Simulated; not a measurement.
# GdNiGa3, PBE: a self-consistent calculation at fixed positions

Program: an electronic-structure code (development build), plane waves with its own PAW datasets. The cell is a crystal's, with a point defect. It was generated, and needn't be a real material.

## Input

Lengths are in Å, energies in eV and positions fractional. Keys for the starting density, mixing and convergence are left out.

```yaml
crystal:
  lattice:
    - [0.022117, 4.159599, -0.001473]
    - [4.106099, 0.022117, -0.029661]
    - [2.102031, 2.092741, -5.316983]
  atoms:
    - { symbol: Gd, position: [0.142889, 0.132198, 0.755875] }
    - { symbol: Ni, position: [0.506479, 0.519336, 0.975552] }
    - { symbol: Ga, position: [0.879378, 0.391402, 0.269355] }
    - { symbol: Ga, position: [0.372618, 0.861342, 0.262626] }
    - { symbol: Ga, position: [0.701196, 0.731198, 0.525459] }
kpoints:
  mp_grid: { grid: [5, 5, 4], shift: [0.0, 0.5, 0.5] }
magnetization:
  spin_polarized: false
scf:
  occupations: { method: fermi_dirac }
  lower_state_search: "off"
hamiltonian:
  pseudopotentials: { kind: paw }
  xc: pbe
basis:
  ecutwfc: 420
```

## Result

- Free energy: -26516.2223 eV per cell, -5303.2445 eV per atom (its zero depends on the PAW datasets)
- Energy extrapolated to zero smearing: -26515.7751 eV per cell
- Valence electrons: 75
- k-points at the start of the run: 50
- Spin: not polarised

Electrons near each atom are the smooth valence density's integral over a sphere (radii in Å: Gd 1.40, Ni 1.38, Ga 1.40). The spheres may overlap, only waves up to 11 Å⁻¹ are summed, and the values aren't ionic charges.

| Atom | Electrons |
|---|---|
| Gd 1 | 15.83 |
| Ni 2 | 17.68 |
| Ga 3 | 12.20 |
| Ga 4 | 12.21 |
| Ga 5 | 12.44 |

Long-wave Fourier components of the smooth valence density, as its integral over the cell times exp(-iG·r), in electrons:

| h k l | d, Å | Re | Im |
|---|---|---|---|
| 0 0 1 | 5.301 | 3.23 | -3.53 |
| 1 0 1 | 3.873 | -4.04 | -4.95 |
| 1 0 0 | 3.871 | -10.1 | 0.22 |
| 0 1 1 | 3.847 | -4.08 | -1.12 |
| 0 1 0 | 3.810 | -9.08 | 4.11 |
| 1 1 1 | 2.938 | 14.5 | 2.31 |
| 1 -1 0 | 2.906 | 14.5 | 2.04 |
| 0 1 2 | 2.698 | -15.6 | 11.6 |
| 1 0 2 | 2.694 | -18.3 | 13.9 |
| 1 0 -1 | 2.692 | -16.0 | -11.4 |
| 0 1 -1 | 2.660 | -17.5 | -12.2 |
| 0 0 2 | 2.651 | -5.68 | 5.27 |
| 1 1 2 | 2.581 | 9.75 | 25.8 |
| 1 -1 -1 | 2.559 | 6.08 | -29.1 |

This state isn't known to be the ground state.
